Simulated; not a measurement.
# Yb2B2O6, PBE: a self-consistent calculation at fixed positions

Program: an electronic-structure code (development build), plane waves with its own PAW datasets. The cell is disordered. It was generated, and needn't be a real material.

## Input

Lengths are in Å, energies in eV and positions fractional. Keys for the starting density, mixing and convergence are left out.

```yaml
crystal:
  lattice:
    - [5.187595, -0.050683, 0.093167]
    - [0.456082, 4.773795, 0.581969]
    - [-0.215039, -0.666079, 4.874305]
  atoms:
    - { symbol: Yb, position: [0.292556, 0.745058, 0.970396] }
    - { symbol: Yb, position: [0.794449, 0.4596, 0.595814] }
    - { symbol: B, position: [0.491133, 0.225354, 0.932908] }
    - { symbol: B, position: [0.950257, 0.936503, 0.470322] }
    - { symbol: O, position: [0.923699, 0.134644, 0.024542] }
    - { symbol: O, position: [0.594008, 0.070163, 0.307277] }
    - { symbol: O, position: [0.367051, 0.399007, 0.353856] }
    - { symbol: O, position: [0.387483, 0.863052, 0.47966] }
    - { symbol: O, position: [0.15941, 0.151185, 0.287742] }
    - { symbol: O, position: [0.253826, 0.216197, 0.631814] }
kpoints:
  mp_grid: { grid: [4, 4, 4], shift: [0.5, 0.5, 0.5] }
magnetization:
  spin_polarized: false
scf:
  occupations: { method: fermi_dirac }
  lower_state_search: "off"
hamiltonian:
  pseudopotentials: { kind: paw }
  xc: pbe
basis:
  ecutwfc: 420
```

## Result

- Free energy: -31285.4862 eV per cell, -3128.5486 eV per atom (its zero depends on the PAW datasets)
- Energy extrapolated to zero smearing: -31285.3315 eV per cell
- Valence electrons: 90
- k-points at the start of the run: 32
- Spin: not polarised

Electrons near each atom are the smooth valence density's integral over a sphere (radii in Å: Yb 1.40, B 1.15, O 0.95). The spheres may overlap, only waves up to 11 Å⁻¹ are summed, and the values aren't ionic charges.

| Atom | Electrons |
|---|---|
| Yb 1 | 21.98 |
| Yb 2 | 22.00 |
| B 3 | 2.32 |
| B 4 | 2.33 |
| O 5 | 5.41 |
| O 6 | 5.41 |
| O 7 | 5.47 |
| O 8 | 5.43 |
| O 9 | 5.54 |
| O 10 | 5.49 |

Long-wave Fourier components of the smooth valence density, as the integral over the cell of the density times exp(-iG·r), in electrons:

| h k l | d, Å | Re | Im |
|---|---|---|---|
| 1 0 0 | 5.168 | -4.52 | -11.4 |
| 0 0 1 | 4.922 | -6.89 | 3.87 |
| 0 1 0 | 4.812 | -6.12 | -1.04 |
| 1 1 0 | 3.684 | 14.5 | -22.7 |
| 1 0 -1 | 3.606 | 6.11 | -25.8 |
| 1 0 1 | 3.524 | -8.23 | -16.6 |
| 0 1 -1 | 3.470 | 16.5 | 31.8 |
| 0 1 1 | 3.413 | 7.70 | 4.50 |
| 1 -1 0 | 3.379 | -18.6 | -5.84 |
| 1 1 -1 | 2.991 | 10.3 | 8.27 |
| 1 1 1 | 2.909 | 34.7 | 12.0 |
| 1 -1 -1 | 2.790 | -18.6 | 25.7 |
| 1 -1 1 | 2.781 | 0.91 | 10.7 |
| 2 0 0 | 2.584 | -25.3 | 20.2 |

This state isn't known to be the ground state.
